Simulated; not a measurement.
# LaO6Mn2, PBE +U: a self-consistent calculation at fixed positions

Program: an electronic-structure code (development build), plane waves with its own PAW datasets. The cell is a crystal's, with a point defect. It was generated, and needn't be a real material.

## Input

Lengths are in Å, energies in eV and positions fractional. Keys for the starting density, mixing and convergence are left out.

```yaml
crystal:
  lattice:
    - [2.78981, 1.636015, 4.619486]
    - [-2.748689, 1.630864, 4.595802]
    - [0.016099, -3.194358, 4.581649]
  atoms:
    - { symbol: La, position: [0.251321, 0.249623, 0.254792] }
    - { symbol: O, position: [0.70355, 0.786059, 0.253617] }
    - { symbol: O, position: [0.250362, 0.720116, 0.789556] }
    - { symbol: O, position: [0.803152, 0.245085, 0.70829] }
    - { symbol: O, position: [0.288432, 0.220016, 0.751568] }
    - { symbol: O, position: [0.751484, 0.28995, 0.200536] }
    - { symbol: O, position: [0.197425, 0.752905, 0.296776] }
    - { symbol: Mn, position: [0.997116, 0.997952, 0.004948], spin: 4.5 }
    - { symbol: Mn, position: [0.506968, 0.495003, 0.497732], spin: 4.5 }
kpoints:
  mp_grid: { grid: [4, 4, 4], shift: [0.5, 0.5, 0.5] }
magnetization:
  spin_polarized: true
scf:
  occupations: { method: fermi_dirac }
hamiltonian:
  pseudopotentials: { kind: paw }
  xc: pbe
  hubbard:
    projectors: all-electron-ortho-atomic
    sites: [{ species: Mn, l: d, u_eff: 4.5 }]
    double_counting: amf
basis:
  ecutwfc: 420
```

## Result

- Free energy: -17456.4577 eV per cell, -1939.6064 eV per atom (its zero depends on the PAW datasets)
- Energy extrapolated to zero smearing: -17456.3970 eV per cell
- Valence electrons: 77
- k-points at the start of the run: 32
- Spin: collinear
- Total spin moment of the cell: about 3.0 μB

Electrons near each atom are the smooth valence density's integral over a sphere (radii in Å: La 1.40, O 0.95, Mn 1.40). The spheres may overlap, only waves up to 11 Å⁻¹ are summed, and the values aren't ionic charges. The spin moments are the program's own, from other spheres that don't overlap.

| Atom | Electrons | Spin moment, μB |
|---|---|---|
| La 1 | 8.05 | -0.01 |
| O 2 | 5.58 | 0.29 |
| O 3 | 5.57 | 0.25 |
| O 4 | 5.58 | 0.27 |
| O 5 | 5.54 | 0.36 |
| O 6 | 5.58 | 0.19 |
| O 7 | 5.55 | 0.31 |
| Mn 8 | 15.05 | 0.51 |
| Mn 9 | 14.86 | 0.50 |

Long-wave Fourier components of the smooth valence density, as its integral over the cell times exp(-iG·r), in electrons:

| h k l | d, Å | Re | Im |
|---|---|---|---|
| 1 1 1 | 4.599 | 0.61 | 6.56 |
| 1 0 0 | 4.558 | 0.67 | -5.85 |
| 0 0 1 | 4.542 | -0.26 | -6.93 |
| 0 1 0 | 4.531 | 0.16 | -6.69 |
| 1 1 0 | 3.975 | 26.9 | -0.14 |
| 1 0 1 | 3.944 | 26.8 | 0.25 |
| 0 1 1 | 3.921 | 26.8 | 0.04 |
| 2 1 1 | 2.819 | 15.5 | -0.51 |
| 1 2 1 | 2.798 | 14.6 | 0.87 |
| 1 1 2 | 2.792 | 15.1 | -0.59 |
| 1 0 -1 | 2.785 | 13.5 | -0.01 |
| 0 1 -1 | 2.780 | 13.7 | 0.14 |
| 1 -1 0 | 2.769 | 14.1 | -0.49 |
| 2 2 1 | 2.407 | 2.01 | -2.17 |

This state isn't known to be the ground state.
